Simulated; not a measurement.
# Cl4Ru, PBE: a self-consistent calculation at fixed positions

Program: an electronic-structure code (development build), plane waves with its own PAW datasets. The cell is a known structure type with other elements put in, at an estimated volume. It was generated, and needn't be a real material.

## Input

Lengths are in Å, energies in eV and positions fractional. Keys for the starting density, mixing and convergence are left out.

```yaml
crystal:
  lattice:
    - [3.928234, 4.124918, 0.0]
    - [3.928234, -4.124918, 0.0]
    - [0.0, 0.0, -3.527434]
  atoms:
    - { symbol: Cl, position: [0.1894, 0.8106, 0.5] }
    - { symbol: Cl, position: [0.8106, 0.1894, 0.5] }
    - { symbol: Ru, position: [0.0, 0.0, 0.0] }
    - { symbol: Cl, position: [0.2852, 0.2852, 0.0] }
    - { symbol: Cl, position: [0.7148, 0.7148, 0.0] }
kpoints:
  mp_grid: { grid: [3, 3, 5], shift: [0.5, 0.5, 0.5] }
magnetization:
  spin_polarized: false
scf:
  occupations: { method: fermi_dirac }
  lower_state_search: "off"
hamiltonian:
  pseudopotentials: { kind: paw }
  xc: pbe
basis:
  ecutwfc: 420
```

## Result

- Free energy: -10198.8664 eV per cell, -2039.7733 eV per atom (its zero depends on the PAW datasets)
- Energy extrapolated to zero smearing: -10198.7613 eV per cell
- Valence electrons: 44
- k-points at the start of the run: 12
- Spin: not polarised

Electrons near each atom are the smooth valence density's integral over a sphere (radii in Å: Cl 1.28, Ru 1.40). The spheres may overlap, only waves up to 11 Å⁻¹ are summed, and the values aren't ionic charges.

| Atom | Electrons |
|---|---|
| Cl 1 | 6.25 |
| Cl 2 | 6.25 |
| Ru 3 | 15.33 |
| Cl 4 | 6.20 |
| Cl 5 | 6.20 |

Long-wave Fourier components of the smooth valence density, as the integral over the cell of the density times exp(-iG·r), in electrons:

| h k l | d, Å | Re | Im |
|---|---|---|---|
| 0 1 0 | 5.689 | 15.3 | 0.00 |
| 1 0 0 | 5.689 | 15.3 | 0.00 |
| 1 -1 0 | 4.125 | 14.6 | 0.00 |
| 1 1 0 | 3.928 | 12.2 | 0.00 |
| 0 0 1 | 3.527 | 10.7 | 0.00 |
| 0 1 1 | 2.998 | 5.47 | 0.00 |
| 0 1 -1 | 2.998 | 5.47 | 0.00 |
| 1 0 1 | 2.998 | 5.47 | 0.00 |
| 1 0 -1 | 2.998 | 5.47 | 0.00 |
| 0 2 0 | 2.845 | -1.26 | 0.00 |
| 2 0 0 | 2.845 | -1.26 | 0.00 |
| 1 -1 1 | 2.681 | 18.5 | 0.00 |
| 1 -1 -1 | 2.681 | 18.5 | 0.00 |
| 1 1 1 | 2.625 | -2.30 | 0.00 |

This state isn't known to be the ground state.
